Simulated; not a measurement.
# Zn2CaSb2, PBE with spin-orbit coupling: a self-consistent calculation at fixed positions

Program: an electronic-structure code (development build), plane waves with its own PAW datasets. The cell is strained, with displaced atoms. It was generated, and needn't be a real material.

## Input

Lengths are in Å, energies in eV and positions fractional. Keys for the starting density, mixing and convergence are left out.

```yaml
crystal:
  lattice:
    - [4.47151, -0.005737, 0.002897]
    - [-2.240723, 3.866274, -0.0026]
    - [0.004868, -0.002235, 7.506854]
  atoms:
    - { symbol: Zn, position: [0.287616, 0.576956, 0.651527] }
    - { symbol: Zn, position: [0.622644, 0.341634, 0.354859] }
    - { symbol: Ca, position: [0.977973, 0.938247, 0.987498] }
    - { symbol: Sb, position: [0.391836, 0.719947, 0.27425] }
    - { symbol: Sb, position: [0.670926, 0.350199, 0.751222] }
kpoints:
  mp_grid: { grid: [5, 5, 3], shift: [0.0, 0.5, 0.0] }
magnetization:
  noncollinear: true
  spin_orbit: true
scf:
  occupations: { method: fermi_dirac }
hamiltonian:
  pseudopotentials: { kind: paw_fr }
  xc: pbe
basis:
  ecutwfc: 420
```

## Result

- Free energy: -21430.3758 eV per cell, -4286.0752 eV per atom (its zero depends on the PAW datasets)
- Energy extrapolated to zero smearing: -21430.3698 eV per cell
- Valence electrons: 64
- k-points at the start of the run: 38
- Spin: spinor wavefunctions, with every site's spin moment under 0.01 μB

Electrons near each atom are the smooth valence density's integral over a sphere (radii in Å: Zn 1.40, Ca 1.40, Sb 1.40). The spheres may overlap, only waves up to 11 Å⁻¹ are summed, and the values aren't ionic charges.

| Atom | Electrons |
|---|---|
| Zn 1 | 11.27 |
| Zn 2 | 11.30 |
| Ca 3 | 8.45 |
| Sb 4 | 13.31 |
| Sb 5 | 13.36 |

Long-wave Fourier components of the smooth valence density, as its integral over the cell times exp(-iG·r), in electrons:

| h k l | d, Å | Re | Im |
|---|---|---|---|
| 0 0 1 | 7.507 | -6.52 | 1.11 |
| 1 -1 0 | 3.874 | -7.36 | -2.02 |
| 1 0 0 | 3.866 | -15.8 | 1.05 |
| 0 1 0 | 3.863 | -15.7 | 0.91 |
| 0 0 2 | 3.753 | -19.5 | 4.59 |
| 1 -1 1 | 3.445 | 12.6 | -2.18 |
| 1 -1 -1 | 3.441 | 5.32 | -3.02 |
| 1 0 1 | 3.438 | 9.54 | 9.89 |
| 0 1 -1 | 3.436 | 5.46 | 9.18 |
| 1 0 -1 | 3.436 | 15.2 | -3.63 |
| 0 1 1 | 3.434 | 21.5 | -3.14 |
| 1 -1 2 | 2.698 | 26.0 | -1.36 |
| 1 0 2 | 2.694 | 5.57 | -5.35 |
| 1 -1 -2 | 2.694 | 0.04 | -1.24 |

This state isn't known to be the ground state.
